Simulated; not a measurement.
# S8PbMo6, r2SCAN: a self-consistent calculation at fixed positions

Program: an electronic-structure code (development build), plane waves with its own PAW datasets. The cell is a slab in vacuum. It was generated, and needn't be a real material.

## Input

Lengths are in Å, energies in eV and positions fractional. Keys for the starting density, mixing and convergence are left out.

```yaml
crystal:
  lattice:
    - [6.581798, 0.0, 0.0]
    - [-0.126853, -6.63739, 0.0]
    - [0.0, 0.0, 22.59977586]
  atoms:
    - { symbol: S, position: [0.241164, 0.225844, 0.4456632] }
    - { symbol: S, position: [0.726267, 0.758997, 0.5920558] }
    - { symbol: S, position: [0.376716, 0.735984, 0.41365625] }
    - { symbol: S, position: [0.7359, 0.138736, 0.48230885] }
    - { symbol: S, position: [0.094287, 0.386903, 0.58967778] }
    - { symbol: S, position: [0.573538, 0.251747, 0.62389008] }
    - { symbol: S, position: [0.256331, 0.887697, 0.54763141] }
    - { symbol: S, position: [0.883241, 0.628196, 0.44606187] }
    - { symbol: Pb, position: [0.999526, 0.013186, 0.37610993] }
    - { symbol: Mo, position: [0.216778, 0.574875, 0.49848765] }
    - { symbol: Mo, position: [0.564156, 0.429033, 0.44333784] }
    - { symbol: Mo, position: [0.38471, 0.252967, 0.53772799] }
    - { symbol: Mo, position: [0.744464, 0.444098, 0.54135403] }
    - { symbol: Mo, position: [0.4222, 0.599362, 0.59003512] }
    - { symbol: Mo, position: [0.569156, 0.772243, 0.4958243] }
kpoints:
  mp_grid: { grid: [3, 3, 1], shift: [0.5, 0.0, 0.0] }
magnetization:
  spin_polarized: false
scf:
  occupations: { method: fermi_dirac }
  lower_state_search: "off"
hamiltonian:
  pseudopotentials: { kind: paw }
  xc: r2scan
efield:
  axis: 3
  dipole_correction: true
basis:
  ecutwfc: 500
```

## Result

- Free energy: -48980.6442 eV per cell, -3265.3763 eV per atom (its zero depends on the PAW datasets)
- Energy extrapolated to zero smearing: -48980.5454 eV per cell
- Valence electrons: 146
- k-points at the start of the run: 5
- Spin: not polarised

Electrons near each atom are the smooth valence density's integral over a sphere (radii in Å: S 1.32, Pb 1.40, Mo 1.40). The spheres may overlap, only waves up to 11 Å⁻¹ are summed, and the values aren't ionic charges.

| Atom | Electrons |
|---|---|
| S 1 | 5.56 |
| S 2 | 5.60 |
| S 3 | 5.58 |
| S 4 | 5.47 |
| S 5 | 5.45 |
| S 6 | 5.39 |
| S 7 | 5.56 |
| S 8 | 5.47 |
| Pb 9 | 11.81 |
| Mo 10 | 13.07 |
| Mo 11 | 12.99 |
| Mo 12 | 13.12 |
| Mo 13 | 13.01 |
| Mo 14 | 13.14 |
| Mo 15 | 13.11 |

Long-wave Fourier components of the smooth valence density, as the integral over the cell of the density times exp(-iG·r), in electrons:

| h k l | d, Å | Re | Im |
|---|---|---|---|
| 0 0 1 | 22.600 | -131 | 3.94 |
| 0 0 2 | 11.300 | 92.6 | -7.69 |
| 0 0 3 | 7.533 | -47.9 | 10.5 |
| 0 1 0 | 6.637 | -29.6 | 1.96 |
| 1 0 0 | 6.581 | -29.5 | -4.36 |
| 0 1 1 | 6.368 | 30.9 | -14.8 |
| 0 1 -1 | 6.368 | 28.0 | 10.2 |
| 1 0 1 | 6.318 | 29.0 | -8.54 |
| 1 0 -1 | 6.318 | 28.6 | 16.9 |
| 0 1 2 | 5.723 | -29.9 | 20.8 |
| 0 1 -2 | 5.723 | -26.1 | -15.1 |
| 1 0 2 | 5.687 | -27.7 | 14.4 |
| 1 0 -2 | 5.687 | -25.2 | -21.3 |
| 0 0 4 | 5.650 | 13.2 | -11.3 |

This state isn't known to be the ground state.
